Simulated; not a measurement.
# Yb2O4Br2H4, r2SCAN: a self-consistent calculation at fixed positions

Program: an electronic-structure code (development build), plane waves with its own PAW datasets. The cell is a crystal's, with a point defect. It was generated, and needn't be a real material.

## Input

Lengths are in Å, energies in eV and positions fractional. Keys for the starting density, mixing and convergence are left out.

```yaml
crystal:
  lattice:
    - [6.398359, 0.047226, -0.079252]
    - [0.026974, 3.488368, -0.08511]
    - [-1.880579, -0.165513, 6.099418]
  atoms:
    - { symbol: Yb, position: [0.277752, 0.237544, 0.107185] }
    - { symbol: Yb, position: [0.716877, 0.759067, 0.895878] }
    - { symbol: O, position: [0.240906, 0.738341, 0.436174] }
    - { symbol: Br, position: [0.769768, 0.258369, 0.575079] }
    - { symbol: O, position: [0.094678, 0.759782, 0.893696] }
    - { symbol: Br, position: [0.898434, 0.257471, 0.089659] }
    - { symbol: H, position: [0.137873, 0.731398, 0.767424] }
    - { symbol: H, position: [0.862772, 0.250078, 0.237839] }
    - { symbol: O, position: [0.546189, 0.752511, 0.176108] }
    - { symbol: O, position: [0.458302, 0.241289, 0.835264] }
    - { symbol: H, position: [0.628438, 0.754827, 0.310742] }
    - { symbol: H, position: [0.371672, 0.221593, 0.690302] }
kpoints:
  mp_grid: { grid: [3, 5, 3], shift: [0.0, 0.0, 0.0] }
magnetization:
  spin_polarized: false
scf:
  occupations: { method: tetrahedron }
  lower_state_search: standard
hamiltonian:
  pseudopotentials: { kind: paw }
  xc: r2scan
basis:
  ecutwfc: 500
```

## Result

- Free energy: -35531.8823 eV per cell, -2960.9902 eV per atom (its zero depends on the PAW datasets)
- Valence electrons: 90
- k-points at the start of the run: 23
- Spin: not polarised

Electrons near each atom are the smooth valence density's integral over a sphere (radii in Å: Yb 1.40, O 0.95, Br 1.40, H 0.66). The spheres may overlap, only waves up to 11 Å⁻¹ are summed, and the values aren't ionic charges.

| Atom | Electrons |
|---|---|
| Yb 1 | 22.15 |
| Yb 2 | 22.70 |
| O 3 | 5.37 |
| Br 4 | 6.26 |
| O 5 | 5.98 |
| Br 6 | 7.37 |
| H 7 | 1.15 |
| H 8 | 1.18 |
| O 9 | 6.02 |
| O 10 | 5.96 |
| H 11 | 1.40 |
| H 12 | 1.18 |

Long-wave Fourier components of the smooth valence density, as its integral over the cell times exp(-iG·r), in electrons:

| h k l | d, Å | Re | Im |
|---|---|---|---|
| 1 0 0 | 6.091 | -8.94 | 0.11 |
| 0 0 1 | 6.070 | 37.4 | 0.43 |
| 1 0 -1 | 5.162 | 16.4 | 0.17 |
| 1 0 1 | 3.762 | -23.4 | 1.84 |
| 0 1 0 | 3.485 | 2.38 | 2.61 |
| 2 0 -1 | 3.134 | -19.0 | -3.40 |
| 1 0 -2 | 3.125 | 25.7 | -1.33 |
| 0 1 -1 | 3.088 | 16.2 | -0.64 |
| 2 0 0 | 3.046 | -28.0 | -2.46 |
| 0 0 2 | 3.035 | 8.49 | 2.86 |
| 1 -1 0 | 3.025 | 22.2 | -1.21 |
| 1 1 0 | 3.024 | -23.7 | 0.30 |
| 0 1 1 | 2.960 | -11.0 | -0.16 |
| 1 1 -1 | 2.945 | -19.9 | -0.24 |

This state isn't known to be the ground state.
